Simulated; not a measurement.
# Ni4Si4, PBE0: a self-consistent calculation at fixed positions

Program: an electronic-structure code (development build), plane waves with its own PAW datasets. The cell matches entry 1532040 of the Crystallography Open Database, at 1.046 times its volume per atom.

## Input

Lengths are in Å, energies in eV and positions fractional. Keys for the starting density, mixing and convergence are left out.

```yaml
crystal:
  lattice:
    - [5.252449, 0.0, 0.0]
    - [0.0, 3.381837, 0.0]
    - [0.0, 0.0, 5.69313]
  atoms:
    - { symbol: Ni, position: [0.00785, 0.25, 0.18731] }
    - { symbol: Ni, position: [0.49215, 0.75, 0.68731] }
    - { symbol: Ni, position: [0.50785, 0.25, 0.31269] }
    - { symbol: Ni, position: [0.99215, 0.75, 0.81269] }
    - { symbol: Si, position: [0.32152, 0.75, 0.08166] }
    - { symbol: Si, position: [0.17848, 0.25, 0.58166] }
    - { symbol: Si, position: [0.82152, 0.75, 0.41834] }
    - { symbol: Si, position: [0.67848, 0.25, 0.91834] }
kpoints:
  mp_grid: { grid: [2, 3, 2], shift: [0, 0, 0] }
magnetization:
  spin_polarized: false
scf:
  occupations: { method: fermi_dirac }
hamiltonian:
  pseudopotentials: { kind: paw }
  xc: pbe0
basis:
  ecutwfc: 420
```

## Result

The hybrid ran on the mesh above. Its free energy and density were then corrected to a 4×5×3 mesh, by adding the change that a PBE run showed between the two meshes.

- Free energy: -25901.1583 eV per cell, -3237.6448 eV per atom (its zero depends on the PAW datasets)
- Valence electrons: 88
- k-points at the start of the run: 8
- Spin: not polarised

Electrons near each atom are the smooth valence density's integral over a sphere (radii in Å: Ni 1.38, Si 1.40). The spheres may overlap, only waves up to 11 Å⁻¹ are summed, and the values aren't ionic charges.

| Atom | Electrons |
|---|---|
| Ni 1 | 18.15 |
| Ni 2 | 18.15 |
| Ni 3 | 18.15 |
| Ni 4 | 18.15 |
| Si 5 | 3.55 |
| Si 6 | 3.55 |
| Si 7 | 3.55 |
| Si 8 | 3.55 |

Long-wave Fourier components of the smooth valence density, as its integral over the cell times exp(-iG·r), in electrons:

| h k l | d, Å | Re | Im |
|---|---|---|---|
| 1 0 1 | 3.860 | 20.4 | 0.00 |
| 1 0 -1 | 3.860 | 20.4 | 0.00 |
| 0 1 1 | 2.908 | -47.9 | 0.00 |
| 0 1 -1 | 2.908 | 47.9 | 0.00 |
| 0 0 2 | 2.847 | -35.8 | 0.00 |
| 2 0 0 | 2.626 | 49.1 | 0.00 |
| 1 1 1 | 2.544 | 0.77 | 0.00 |
| 1 1 -1 | 2.544 | 0.77 | 0.00 |
| 1 -1 1 | 2.544 | -0.77 | 0.00 |
| 1 -1 -1 | 2.544 | -0.77 | 0.00 |
| 1 0 2 | 2.503 | -3.20 | 0.00 |
| 1 0 -2 | 2.503 | 3.20 | 0.00 |
| 2 0 1 | 2.385 | -3.71 | 0.00 |
| 2 0 -1 | 2.385 | 3.71 | 0.00 |

This state isn't known to be the ground state.
